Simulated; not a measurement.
# Rh2OsSi2, HSE06: a self-consistent calculation at fixed positions

Program: an electronic-structure code (development build), plane waves with its own PAW datasets. The cell is a known structure type with other elements put in, at an estimated volume. It was generated, and needn't be a real material.

## Input

Lengths are in Å, energies in eV and positions fractional. Keys for the starting density, mixing and convergence are left out.

```yaml
crystal:
  lattice:
    - [0.0, 3.85081554, 0.0]
    - [3.85081554, 0.0, 0.0]
    - [1.92540827, 1.92540827, -4.74555563]
  atoms:
    - { symbol: Rh, position: [0.75, 0.25, 0.5], spin: 1.0 }
    - { symbol: Rh, position: [0.25, 0.75, 0.5], spin: 1.0 }
    - { symbol: Os, position: [0.0, 0.0, 0.0], spin: 2.0 }
    - { symbol: Si, position: [0.377, 0.377, 0.246] }
    - { symbol: Si, position: [0.623, 0.623, 0.754] }
kpoints:
  mp_grid: { grid: [5, 5, 4], shift: [0, 0, 0] }
magnetization:
  spin_polarized: true
scf:
  occupations: { method: fermi_dirac }
hamiltonian:
  pseudopotentials: { kind: paw }
  xc: hse06
basis:
  ecutwfc: 420
```

## Result

- Free energy: -25468.6789 eV per cell, -5093.7358 eV per atom (its zero depends on the PAW datasets)
- Energy extrapolated to zero smearing: -25468.6662 eV per cell
- Valence electrons: 58
- k-points at the start of the run: 33
- Spin: collinear
- Total spin moment of the cell: about 2.1 μB

Electrons near each atom are the smooth valence density's integral over a sphere (radii in Å: Rh 1.40, Os 1.40, Si 1.40). The spheres may overlap, only waves up to 11 Å⁻¹ are summed, and the values aren't ionic charges. The spin moments are the program's own, from other spheres that don't overlap.

| Atom | Electrons | Spin moment, μB |
|---|---|---|
| Rh 1 | 16.96 | 0.18 |
| Rh 2 | 16.96 | 0.18 |
| Os 3 | 14.42 | 1.79 |
| Si 4 | 4.31 | -0.01 |
| Si 5 | 4.31 | -0.01 |

Long-wave Fourier components of the smooth valence density, as its integral over the cell times exp(-iG·r), in electrons:

| h k l | d, Å | Re | Im |
|---|---|---|---|
| 0 0 1 | 4.746 | -15.3 | 0.00 |
| 0 1 0 | 3.568 | 8.28 | 0.00 |
| 0 1 1 | 3.568 | 8.28 | 0.00 |
| 1 0 0 | 3.568 | 8.28 | 0.00 |
| 1 0 1 | 3.568 | 8.28 | 0.00 |
| 1 1 1 | 2.723 | -10.0 | 0.00 |
| 1 -1 0 | 2.723 | -10.0 | 0.00 |
| 0 1 -1 | 2.445 | 7.74 | 0.00 |
| 1 0 -1 | 2.445 | 7.74 | 0.00 |
| 0 1 2 | 2.445 | 7.74 | 0.00 |
| 1 0 2 | 2.445 | 7.74 | 0.00 |
| 0 0 2 | 2.373 | 22.9 | 0.00 |
| 1 1 0 | 2.362 | 23.5 | 0.00 |
| 1 1 2 | 2.362 | 23.5 | 0.00 |

This state isn't known to be the ground state.
